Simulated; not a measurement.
# Se4Zn4, PBE: a self-consistent calculation at fixed positions

Program: an electronic-structure code (development build), plane waves with its own PAW datasets. The cell is a crystal's, with a point defect. It was generated, and needn't be a real material.

## Input

Lengths are in Å, energies in eV and positions fractional. Keys for the starting density, mixing and convergence are left out.

```yaml
crystal:
  lattice:
    - [-5.653802, -0.02009, 0.096608]
    - [-0.096608, 0.022507, 5.604283]
    - [2.798688, 5.570349, 2.776345]
  atoms:
    - { symbol: Se, position: [0.87826, 0.116751, 0.252418] }
    - { symbol: Zn, position: [0.343146, 0.668362, 0.229667] }
    - { symbol: Zn, position: [0.620652, 0.871108, 0.745051] }
    - { symbol: Zn, position: [0.139251, 0.370024, 0.771045] }
    - { symbol: Se, position: [0.985783, 0.952744, 0.018975] }
    - { symbol: Se, position: [0.48731, 0.518348, 0.967097] }
    - { symbol: Zn, position: [0.74629, 0.78488, 0.503901] }
    - { symbol: Se, position: [0.265436, 0.243461, 0.484389] }
kpoints:
  mp_grid: { grid: [4, 4, 3], shift: [0.0, 0.5, 0.5] }
magnetization:
  spin_polarized: false
scf:
  occupations: { method: fermi_dirac }
  lower_state_search: "off"
hamiltonian:
  pseudopotentials: { kind: paw }
  xc: pbe
basis:
  ecutwfc: 420
```

## Result

- Free energy: -35150.6077 eV per cell, -4393.8260 eV per atom (its zero depends on the PAW datasets)
- Energy extrapolated to zero smearing: -35150.5468 eV per cell
- Valence electrons: 112
- k-points at the start of the run: 24
- Spin: not polarised

Electrons near each atom are the smooth valence density's integral over a sphere (radii in Å: Se 1.40, Zn 1.40). The spheres may overlap, only waves up to 11 Å⁻¹ are summed, and the values aren't ionic charges.

| Atom | Electrons |
|---|---|
| Se 1 | 15.12 |
| Zn 2 | 11.61 |
| Zn 3 | 11.66 |
| Zn 4 | 11.21 |
| Se 5 | 15.38 |
| Se 6 | 15.17 |
| Zn 7 | 11.44 |
| Se 8 | 15.11 |

Long-wave Fourier components of the smooth valence density, as its integral over the cell times exp(-iG·r), in electrons:

| h k l | d, Å | Re | Im |
|---|---|---|---|
| 0 0 1 | 5.549 | 5.22 | -3.27 |
| 1 0 -1 | 5.051 | 1.57 | 10.2 |
| 1 0 0 | 5.021 | 1.62 | -3.09 |
| 0 1 1 | 5.017 | -6.78 | -0.27 |
| 0 1 0 | 4.984 | 7.33 | 1.92 |
| 1 1 0 | 4.048 | 5.32 | 6.68 |
| 1 -1 -1 | 3.912 | 1.21 | -3.52 |
| 1 1 1 | 3.272 | 42.2 | -34.0 |
| 1 1 -1 | 3.269 | 41.6 | 37.1 |
| 1 -1 -2 | 3.214 | 43.6 | -40.4 |
| 1 -1 0 | 3.181 | 39.6 | 36.6 |
| 1 0 -2 | 3.106 | -6.38 | 1.58 |
| 0 1 2 | 3.099 | 5.10 | -5.76 |
| 1 0 1 | 3.085 | 1.81 | -7.07 |

This state isn't known to be the ground state.
